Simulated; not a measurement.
# Zn4Th2, PBE: a self-consistent calculation at fixed positions

Program: an electronic-structure code (development build), plane waves with its own PAW datasets. The cell is strained, with displaced atoms. It was generated, and needn't be a real material.

## Input

Lengths are in Å, energies in eV and positions fractional. Keys for the starting density, mixing and convergence are left out.

```yaml
crystal:
  lattice:
    - [4.53629, 0.033983, -0.055898]
    - [-2.284929, 3.953986, 3.676519]
    - [2.1925, -4.01457, 3.684081]
  atoms:
    - { symbol: Zn, position: [0.351967, 0.081143, 0.447192] }
    - { symbol: Zn, position: [0.326674, 0.604276, 0.947386] }
    - { symbol: Zn, position: [0.606482, 0.433389, 0.110567] }
    - { symbol: Zn, position: [0.683871, 0.896062, 0.547747] }
    - { symbol: Th, position: [0.976307, 0.990867, 0.000602] }
    - { symbol: Th, position: [0.12539, 0.597789, 0.51186] }
kpoints:
  mp_grid: { grid: [5, 4, 4], shift: [0.0, 0.0, 0.0] }
magnetization:
  spin_polarized: false
scf:
  occupations: { method: fermi_dirac }
  lower_state_search: "off"
hamiltonian:
  pseudopotentials: { kind: paw }
  xc: pbe
basis:
  ecutwfc: 420
```

## Result

- Free energy: -39743.1670 eV per cell, -6623.8612 eV per atom (its zero depends on the PAW datasets)
- Energy extrapolated to zero smearing: -39743.0894 eV per cell
- Valence electrons: 72
- k-points at the start of the run: 42
- Spin: not polarised

Electrons near each atom are the smooth valence density's integral over a sphere (radii in Å: Zn 1.40, Th 1.40). The spheres may overlap, only waves up to 11 Å⁻¹ are summed, and the values aren't ionic charges.

| Atom | Electrons |
|---|---|
| Zn 1 | 11.45 |
| Zn 2 | 11.39 |
| Zn 3 | 11.34 |
| Zn 4 | 11.61 |
| Th 5 | 8.53 |
| Th 6 | 8.70 |

Long-wave Fourier components of the smooth valence density, as the integral over the cell of the density times exp(-iG·r), in electrons:

| h k l | d, Å | Re | Im |
|---|---|---|---|
| 0 0 1 | 5.460 | -2.00 | -3.11 |
| 0 1 0 | 5.374 | 1.06 | 8.71 |
| 0 1 -1 | 4.001 | -10.5 | -4.10 |
| 1 0 0 | 3.970 | -11.6 | -4.93 |
| 1 -1 1 | 3.921 | -1.84 | -0.78 |
| 1 -1 0 | 3.904 | 3.84 | 2.30 |
| 1 0 1 | 3.819 | 2.58 | 4.79 |
| 0 1 1 | 3.679 | -26.3 | 0.76 |
| 1 0 -1 | 2.824 | -1.24 | -4.76 |
| 1 1 0 | 2.768 | 3.27 | 5.64 |
| 1 -2 1 | 2.765 | -0.37 | 5.34 |
| 1 -1 2 | 2.757 | -2.12 | 0.12 |
| 1 -1 -1 | 2.739 | 18.7 | 4.05 |
| 0 0 2 | 2.730 | 26.5 | -3.04 |

This state isn't known to be the ground state.
